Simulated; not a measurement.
# HoCo3B2, PBE: a self-consistent calculation at fixed positions

Program: an electronic-structure code (development build), plane waves with its own PAW datasets. The cell is strained, with displaced atoms. It was generated, and needn't be a real material.

## Input

Lengths are in Å, energies in eV and positions fractional. Keys for the starting density, mixing and convergence are left out.

```yaml
crystal:
  lattice:
    - [4.95008, 0.08131, 0.232288]
    - [-2.404623, 4.363609, -0.150479]
    - [0.139938, -0.023884, 2.922517]
  atoms:
    - { symbol: Ho, position: [0.978388, 0.991891, 0.085396] }
    - { symbol: Co, position: [0.502579, 0.998778, 0.481498] }
    - { symbol: Co, position: [0.498826, 0.522017, 0.502025] }
    - { symbol: Co, position: [0.996776, 0.476162, 0.496462] }
    - { symbol: B, position: [0.347479, 0.670405, 0.988166] }
    - { symbol: B, position: [0.637113, 0.32704, 0.994852] }
kpoints:
  mp_grid: { grid: [4, 4, 6], shift: [0.5, 0.5, 0.0] }
magnetization:
  spin_polarized: true
scf:
  occupations: { method: fermi_dirac }
hamiltonian:
  pseudopotentials: { kind: paw }
  xc: pbe
basis:
  ecutwfc: 420
```

## Result

- Free energy: -27011.3772 eV per cell, -4501.8962 eV per atom (its zero depends on the PAW datasets)
- Energy extrapolated to zero smearing: -27011.3059 eV per cell
- Valence electrons: 78
- k-points at the start of the run: 48
- Spin: collinear
- Total spin moment of the cell: about 4.0 μB

Electrons near each atom are the smooth valence density's integral over a sphere (radii in Å: Ho 1.40, Co 1.39, B 1.15). The spheres may overlap, only waves up to 11 Å⁻¹ are summed, and the values aren't ionic charges. The spin moments are the program's own, from other spheres that don't overlap.

| Atom | Electrons | Spin moment, μB |
|---|---|---|
| Ho 1 | 19.20 | 3.73 |
| Co 2 | 17.52 | 0.07 |
| Co 3 | 17.75 | 0.02 |
| Co 4 | 17.32 | 0.25 |
| B 5 | 3.29 | -0.01 |
| B 6 | 3.07 | -0.01 |

Long-wave Fourier components of the smooth valence density, as its integral over the cell times exp(-iG·r), in electrons:

| h k l | d, Å | Re | Im |
|---|---|---|---|
| 0 1 0 | 4.402 | 0.30 | 0.79 |
| 1 0 0 | 4.365 | -0.74 | 2.56 |
| 1 -1 0 | 4.242 | 0.17 | 5.68 |
| 0 0 1 | 2.912 | -23.2 | -8.19 |
| 1 1 0 | 2.560 | 2.18 | -1.03 |
| 1 0 1 | 2.511 | 21.0 | -4.13 |
| 1 -1 1 | 2.509 | 21.1 | -6.89 |
| 1 -2 0 | 2.485 | 2.15 | -5.48 |
| 2 -1 0 | 2.466 | 1.94 | 1.71 |
| 0 1 -1 | 2.450 | 19.8 | 7.68 |
| 0 1 1 | 2.409 | 20.0 | -6.49 |
| 1 0 -1 | 2.343 | 18.3 | 5.65 |
| 1 -1 -1 | 2.306 | 18.8 | 1.49 |
| 0 2 0 | 2.201 | 39.6 | 1.38 |

This state isn't known to be the ground state. An open f shell has many self-consistent states, and a run often ends in a higher one.
